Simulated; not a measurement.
# Rb4In2As4, LDA: a self-consistent calculation at fixed positions

Program: an electronic-structure code (development build), plane waves with its own PAW datasets. The cell is a known structure type with other elements put in, then strained and with its atoms displaced. It was generated, and needn't be a real material.

## Input

Lengths are in Å, energies in eV and positions fractional. Keys for the starting density, mixing and convergence are left out.

```yaml
crystal:
  lattice:
    - [-0.007364, -0.013397, 7.033929]
    - [7.101021, -3.796634, 3.516745]
    - [7.10604, 3.792236, -3.531569]
  atoms:
    - { symbol: Rb, position: [0.337746, 0.010602, 0.694392] }
    - { symbol: Rb, position: [0.662653, 0.980859, 0.305814] }
    - { symbol: Rb, position: [0.167354, 0.69897, 0.018752] }
    - { symbol: Rb, position: [0.848463, 0.307107, 0.994609] }
    - { symbol: In, position: [0.241861, 0.501293, 0.497201] }
    - { symbol: In, position: [0.735883, 0.502438, 0.498138] }
    - { symbol: As, position: [0.313928, 0.789456, 0.423404] }
    - { symbol: As, position: [0.682426, 0.210266, 0.577923] }
    - { symbol: As, position: [0.184326, 0.418813, 0.790056] }
    - { symbol: As, position: [0.815256, 0.582162, 0.211251] }
kpoints:
  mp_grid: { grid: [4, 3, 3], shift: [0.0, 0.0, 0.0] }
magnetization:
  spin_polarized: false
scf:
  occupations: { method: fermi_dirac }
  lower_state_search: "off"
hamiltonian:
  pseudopotentials: { kind: paw }
  xc: lda
basis:
  ecutwfc: 420
```

## Result

- Free energy: -42695.0272 eV per cell, -4269.5027 eV per atom (its zero depends on the PAW datasets)
- Energy extrapolated to zero smearing: -42694.8655 eV per cell
- Valence electrons: 122
- k-points at the start of the run: 19
- Spin: not polarised

Electrons near each atom are the smooth valence density's integral over a sphere (radii in Å: Rb 1.40, In 1.40, As 1.40). The spheres may overlap, only waves up to 11 Å⁻¹ are summed, and the values aren't ionic charges.

| Atom | Electrons |
|---|---|
| Rb 1 | 7.44 |
| Rb 2 | 7.44 |
| Rb 3 | 7.44 |
| Rb 4 | 7.44 |
| In 5 | 11.53 |
| In 6 | 11.52 |
| As 7 | 13.94 |
| As 8 | 13.92 |
| As 9 | 13.90 |
| As 10 | 13.93 |

Long-wave Fourier components of the smooth valence density, as its integral over the cell times exp(-iG·r), in electrons:

| h k l | d, Å | Re | Im |
|---|---|---|---|
| 0 1 1 | 7.104 | 29.3 | 0.13 |
| 0 1 0 | 6.686 | -30.3 | 0.84 |
| 0 0 1 | 6.683 | -30.8 | -0.88 |
| 1 0 -1 | 6.309 | -0.04 | 0.18 |
| 1 1 0 | 6.298 | 0.27 | -0.51 |
| 1 1 -1 | 5.164 | -0.88 | -0.55 |
| 1 0 0 | 5.145 | -0.24 | -0.47 |
| 1 0 -2 | 4.179 | -24.7 | -0.41 |
| 1 2 0 | 4.175 | 24.2 | 0.69 |
| 1 -1 -1 | 4.171 | 23.7 | 0.55 |
| 1 1 1 | 4.163 | -24.1 | -0.68 |
| 0 2 1 | 4.017 | -22.3 | 0.91 |
| 0 1 2 | 4.014 | -21.6 | -0.50 |
| 1 -1 -2 | 3.932 | -0.53 | -0.84 |

This state isn't known to be the ground state.
